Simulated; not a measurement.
# Ca6Ge2O2, r2SCAN: a self-consistent calculation at fixed positions

Program: an electronic-structure code (development build), plane waves with its own PAW datasets. The cell is a slab in vacuum. It was generated, and needn't be a real material.

## Input

Lengths are in Å, energies in eV and positions fractional. Keys for the starting density, mixing and convergence are left out.

```yaml
crystal:
  lattice:
    - [6.661335, 0.0, 0.0]
    - [-3.291134, 5.771036, 0.0]
    - [0.0, 0.0, 21.50943702]
  atoms:
    - { symbol: Ca, position: [0.942152, 0.94297, 0.58090221] }
    - { symbol: Ca, position: [0.678229, 0.380047, 0.44526892] }
    - { symbol: Ca, position: [0.96669, 0.494223, 0.60482462] }
    - { symbol: Ca, position: [0.373942, 0.966267, 0.59998106] }
    - { symbol: Ca, position: [0.624321, 0.867641, 0.45115996] }
    - { symbol: Ca, position: [0.152018, 0.340704, 0.45708963] }
    - { symbol: Ge, position: [0.417014, 0.504965, 0.58334027] }
    - { symbol: Ge, position: [0.116711, 0.852921, 0.44292099] }
    - { symbol: O, position: [0.828135, 0.219554, 0.53199097] }
    - { symbol: O, position: [0.509582, 0.600242, 0.39517538] }
kpoints:
  mp_grid: { grid: [3, 3, 1], shift: [0.0, 0.5, 0.0] }
magnetization:
  spin_polarized: false
scf:
  occupations: { method: fermi_dirac }
  lower_state_search: "off"
hamiltonian:
  pseudopotentials: { kind: paw }
  xc: r2scan
efield:
  axis: 3
  dipole_correction: true
  amplitude: -0.003
basis:
  ecutwfc: 500
```

## Result

- Free energy: -20675.2659 eV per cell, -2067.5266 eV per atom (its zero depends on the PAW datasets)
- Energy extrapolated to zero smearing: -20675.1735 eV per cell
- Valence electrons: 100
- k-points at the start of the run: 5
- Spin: not polarised

Electrons near each atom are the smooth valence density's integral over a sphere (radii in Å: Ca 1.40, Ge 1.40, O 0.95). The spheres may overlap, only waves up to 11 Å⁻¹ are summed, and the values aren't ionic charges.

| Atom | Electrons |
|---|---|
| Ca 1 | 8.45 |
| Ca 2 | 8.38 |
| Ca 3 | 8.52 |
| Ca 4 | 8.41 |
| Ca 5 | 8.78 |
| Ca 6 | 8.43 |
| Ge 7 | 12.77 |
| Ge 8 | 12.71 |
| O 9 | 5.61 |
| O 10 | 5.61 |

Long-wave Fourier components of the smooth valence density, as its integral over the cell times exp(-iG·r), in electrons:

| h k l | d, Å | Re | Im |
|---|---|---|---|
| 0 0 1 | 21.509 | -88.1 | 7.22 |
| 0 0 2 | 10.755 | 57.1 | -9.19 |
| 0 0 3 | 7.170 | -18.9 | 3.98 |
| 1 0 0 | 5.787 | 0.36 | -4.52 |
| 0 1 0 | 5.771 | -6.30 | 6.63 |
| 1 -1 0 | 5.752 | 4.89 | 2.83 |
| 1 0 1 | 5.588 | 1.48 | 5.45 |
| 1 0 -1 | 5.588 | -3.96 | 1.04 |
| 0 1 1 | 5.574 | 7.11 | -5.88 |
| 0 1 -1 | 5.574 | 1.93 | -3.75 |
| 1 -1 1 | 5.557 | -5.56 | -5.96 |
| 1 -1 -1 | 5.557 | -3.02 | 0.12 |
| 0 0 4 | 5.377 | -14.1 | 6.49 |
| 1 0 2 | 5.096 | -0.45 | -2.78 |

This state isn't known to be the ground state.
